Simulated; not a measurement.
# In2O2Br2, PBE: a self-consistent calculation at fixed positions

Program: an electronic-structure code (development build), plane waves with its own PAW datasets. The cell is a known structure type with other elements put in, then strained and with its atoms displaced. It was generated, and needn't be a real material.

## Input

Lengths are in Å, energies in eV and positions fractional. Keys for the starting density, mixing and convergence are left out.

```yaml
crystal:
  lattice:
    - [4.041785, 0.012731, 0.015197]
    - [0.011399, 3.458778, 0.036185]
    - [0.033916, 0.090196, 9.13384]
  atoms:
    - { symbol: In, position: [0.247343, 0.263292, 0.103865] }
    - { symbol: In, position: [0.758564, 0.748247, 0.901362] }
    - { symbol: O, position: [0.241092, 0.74881, 0.965602] }
    - { symbol: O, position: [0.760981, 0.249951, 0.037602] }
    - { symbol: Br, position: [0.247769, 0.755284, 0.329876] }
    - { symbol: Br, position: [0.752741, 0.238186, 0.667861] }
kpoints:
  mp_grid: { grid: [5, 5, 2], shift: [0.5, 0.5, 0.5] }
magnetization:
  spin_polarized: false
scf:
  occupations: { method: fermi_dirac }
  lower_state_search: "off"
hamiltonian:
  pseudopotentials: { kind: paw }
  xc: pbe
basis:
  ecutwfc: 420
```

## Result

- Free energy: -17898.8053 eV per cell, -2983.1342 eV per atom (its zero depends on the PAW datasets)
- Energy extrapolated to zero smearing: -17898.8053 eV per cell
- Valence electrons: 52
- k-points at the start of the run: 25
- Spin: not polarised

Electrons near each atom are the smooth valence density's integral over a sphere (radii in Å: In 1.40, O 0.95, Br 1.40). The spheres may overlap, only waves up to 11 Å⁻¹ are summed, and the values aren't ionic charges.

| Atom | Electrons |
|---|---|
| In 1 | 11.71 |
| In 2 | 11.70 |
| O 3 | 5.77 |
| O 4 | 5.77 |
| Br 5 | 6.08 |
| Br 6 | 6.06 |

Long-wave Fourier components of the smooth valence density, as the integral over the cell of the density times exp(-iG·r), in electrons:

| h k l | d, Å | Re | Im |
|---|---|---|---|
| 0 0 1 | 9.132 | 24.4 | -0.46 |
| 0 0 2 | 4.566 | 10.2 | -0.47 |
| 1 0 0 | 4.042 | 1.43 | -0.02 |
| 1 0 1 | 3.706 | -13.9 | 0.26 |
| 1 0 -1 | 3.686 | 15.9 | -0.09 |
| 0 1 0 | 3.458 | -0.42 | 0.04 |
| 0 1 1 | 3.256 | -6.64 | 0.70 |
| 0 1 -1 | 3.213 | 5.04 | -0.23 |
| 0 0 3 | 3.044 | 8.00 | 0.16 |
| 1 0 2 | 3.038 | -5.08 | 0.68 |
| 1 0 -2 | 3.015 | 6.34 | 0.25 |
| 0 1 2 | 2.784 | -21.7 | 0.85 |
| 0 1 -2 | 2.730 | 20.5 | 0.07 |
| 1 1 0 | 2.636 | -0.84 | 0.80 |

This state isn't known to be the ground state.
